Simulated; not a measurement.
# Pd3Sc, a composed functional: a self-consistent calculation at fixed positions

Program: an electronic-structure code (development build), plane waves with its own PAW datasets. The cell is a known structure type with other elements put in, at an estimated volume. It was generated, and needn't be a real material.

## Input

Lengths are in Å, energies in eV and positions fractional. Keys for the starting density, mixing and convergence are left out.

```yaml
crystal:
  lattice:
    - [3.99967, 0.0, 0.0]
    - [0.0, 3.99967, 0.0]
    - [0.0, 0.0, 3.99967]
  atoms:
    - { symbol: Pd, position: [0.0, 0.5, 0.5] }
    - { symbol: Pd, position: [0.5, 0.0, 0.5] }
    - { symbol: Pd, position: [0.5, 0.5, 0.0] }
    - { symbol: Sc, position: [0.0, 0.0, 0.0] }
kpoints:
  mp_grid: { grid: [5, 5, 5], shift: [0.5, 0.5, 0.5] }
magnetization:
  spin_polarized: false
scf:
  occupations: { method: fermi_dirac, width: 0.0855 }
  lower_state_search: "off"
hamiltonian:
  pseudopotentials: { kind: paw }
  xc:
    exchange: { pbe: { weight: 1.0, kappa: 0.561, mu: 0.1827 } }
    correlation: { pbe: { weight: 1.0, beta: 0.0747 } }
basis:
  ecutwfc: 420
```

## Result

- Free energy: -22937.9050 eV per cell, -5734.4762 eV per atom (its zero depends on the PAW datasets)
- Energy extrapolated to zero smearing: -22937.8666 eV per cell
- Valence electrons: 65
- k-points at the start of the run: 10
- Spin: not polarised

Electrons near each atom are the smooth valence density's integral over a sphere (radii in Å: Pd 1.40, Sc 1.40). The spheres may overlap, only waves up to 11 Å⁻¹ are summed, and the values aren't ionic charges.

| Atom | Electrons |
|---|---|
| Pd 1 | 17.36 |
| Pd 2 | 17.36 |
| Pd 3 | 17.36 |
| Sc 4 | 9.66 |

Long-wave Fourier components of the smooth valence density, as its integral over the cell times exp(-iG·r), in electrons:

| h k l | d, Å | Re | Im |
|---|---|---|---|
| 0 0 1 | 4.000 | -6.23 | 0.00 |
| 0 1 0 | 4.000 | -6.23 | 0.00 |
| 1 0 0 | 4.000 | -6.23 | 0.00 |
| 0 1 1 | 2.828 | -5.11 | 0.00 |
| 0 1 -1 | 2.828 | -5.11 | 0.00 |
| 1 0 1 | 2.828 | -5.11 | 0.00 |
| 1 0 -1 | 2.828 | -5.11 | 0.00 |
| 1 1 0 | 2.828 | -5.11 | 0.00 |
| 1 -1 0 | 2.828 | -5.11 | 0.00 |
| 1 1 1 | 2.309 | 31.7 | 0.00 |
| 1 1 -1 | 2.309 | 31.7 | 0.00 |
| 1 -1 1 | 2.309 | 31.7 | 0.00 |
| 1 -1 -1 | 2.309 | 31.7 | 0.00 |
| 0 0 2 | 2.000 | 26.2 | 0.00 |

This state isn't known to be the ground state.
